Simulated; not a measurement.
# AlSi, PBEsol: a self-consistent calculation at fixed positions

Program: an electronic-structure code (development build), plane waves with its own PAW datasets. The cell is a known structure type with other elements put in, then strained and with its atoms displaced. It was generated, and needn't be a real material.

## Input

Lengths are in Å, energies in eV and positions fractional. Keys for the starting density, mixing and convergence are left out.

```yaml
crystal:
  lattice:
    - [0.087233, 2.578086, 2.562743]
    - [2.57304, 0.024814, 2.625162]
    - [2.613578, 2.681042, -0.015724]
  atoms:
    - { symbol: Al, position: [0.078612, 0.993845, 0.959697] }
    - { symbol: Si, position: [0.271636, 0.223922, 0.160682] }
kpoints:
  mp_grid: { grid: [6, 6, 6], shift: [0.5, 0.0, 0.5] }
magnetization:
  spin_polarized: false
scf:
  occupations: { method: fermi_dirac }
  lower_state_search: "off"
hamiltonian:
  pseudopotentials: { kind: paw }
  xc: pbesol
basis:
  ecutwfc: 420
```

## Result

- Free energy: -1142.8577 eV per cell, -571.4288 eV per atom (its zero depends on the PAW datasets)
- Energy extrapolated to zero smearing: -1142.8412 eV per cell
- Valence electrons: 7
- k-points at the start of the run: 108
- Spin: not polarised

Electrons near each atom are the smooth valence density's integral over a sphere (radii in Å: Al 1.40, Si 1.40). The spheres may overlap, only waves up to 11 Å⁻¹ are summed, and the values aren't ionic charges.

| Atom | Electrons |
|---|---|
| Al 1 | 2.83 |
| Si 2 | 3.80 |

Long-wave Fourier components of the smooth valence density, as its integral over the cell times exp(-iG·r), in electrons:

| h k l | d, Å | Re | Im |
|---|---|---|---|
| 0 0 1 | 3.049 | 1.22 | -0.88 |
| 1 1 1 | 3.027 | -0.16 | 0.77 |
| 0 1 0 | 2.986 | 0.71 | -1.09 |
| 1 0 0 | 2.892 | 0.27 | -1.24 |
| 1 0 1 | 2.614 | -0.38 | -0.40 |
| 1 1 0 | 2.601 | -0.46 | -0.14 |
| 0 1 1 | 2.547 | -0.24 | -0.41 |
| 0 1 -1 | 1.872 | -0.11 | 0.03 |
| 1 1 2 | 1.871 | -0.27 | -0.13 |
| 1 2 1 | 1.837 | -0.38 | -0.08 |
| 2 1 1 | 1.816 | -0.33 | 0.07 |
| 1 0 -1 | 1.802 | -0.09 | 0.08 |
| 1 -1 0 | 1.780 | -0.14 | 0.07 |
| 1 0 2 | 1.605 | -0.05 | -0.21 |

This state isn't known to be the ground state.
